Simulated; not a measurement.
# Mn2As2, HSE06: a self-consistent calculation at fixed positions

Program: an electronic-structure code (development build), plane waves with its own PAW datasets. The cell matches entry 9008898 of the Crystallography Open Database, at 0.980 times its volume per atom.

## Input

Lengths are in Å, energies in eV and positions fractional. Keys for the starting density, mixing and convergence are left out.

```yaml
crystal:
  lattice:
    - [3.68485604, 0.0, 0.0]
    - [-1.84242802, 3.19117472, 0.0]
    - [0.0, 0.0, 5.65243011]
  atoms:
    - { symbol: Mn, position: [0.0, 0.0, 0.0], spin: 3.15 }
    - { symbol: Mn, position: [0.0, 0.0, 0.5], spin: -3.15 }
    - { symbol: As, position: [0.33333, 0.66667, 0.25] }
    - { symbol: As, position: [0.66666, 0.33333, 0.75] }
  symmetry: { detect: false, time_reversal: true }
kpoints:
  mp_grid: { grid: [3, 3, 2], shift: [0, 0, 0] }
magnetization:
  spin_polarized: true
scf:
  occupations: { method: fermi_dirac, width: 0.0922 }
hamiltonian:
  pseudopotentials: { kind: paw }
  xc: hse06
basis:
  ecutwfc: 420
```

## Result

The hybrid ran on the mesh above. Its free energy and density were then corrected to a 6×6×3 mesh, by adding the change that a PBE run showed between the two meshes.

- Free energy: -17511.7754 eV per cell, -4377.9439 eV per atom (its zero depends on the PAW datasets)
- Valence electrons: 60
- k-points at the start of the run: 10
- Spin: collinear
- Total spin moment of the cell: about -7.7 μB

Electrons near each atom are the smooth valence density's integral over a sphere (radii in Å: Mn 1.40, As 1.40). The spheres may overlap, only waves up to 11 Å⁻¹ are summed, and the values aren't ionic charges. The spin moments are the program's own, from other spheres that don't overlap.

| Atom | Electrons | Spin moment, μB |
|---|---|---|
| Mn 1 | 14.39 | -3.89 |
| Mn 2 | 14.39 | -3.89 |
| As 3 | 14.30 | 0.24 |
| As 4 | 14.30 | 0.24 |

Long-wave Fourier components of the smooth valence density, as its integral over the cell times exp(-iG·r), in electrons:

| h k l | d, Å | Re | Im |
|---|---|---|---|
| 1 0 0 | 3.191 | 11.0 | 0.00 |
| 1 -1 0 | 3.191 | 11.0 | 0.00 |
| 0 1 0 | 3.191 | 11.0 | 0.00 |
| 0 0 2 | 2.826 | 0.47 | 0.00 |
| 1 0 1 | 2.779 | -16.5 | 0.00 |
| 1 0 -1 | 2.779 | 16.5 | 0.00 |
| 1 -1 1 | 2.779 | 16.5 | 0.00 |
| 1 -1 -1 | 2.779 | -16.5 | 0.00 |
| 0 1 1 | 2.779 | 16.5 | 0.00 |
| 0 1 -1 | 2.779 | -16.5 | 0.00 |
| 1 0 2 | 2.116 | 23.4 | 0.00 |
| 1 0 -2 | 2.116 | 23.4 | 0.00 |
| 1 -1 2 | 2.116 | 23.4 | 0.00 |
| 1 -1 -2 | 2.116 | 23.4 | 0.00 |

This state isn't known to be the ground state.
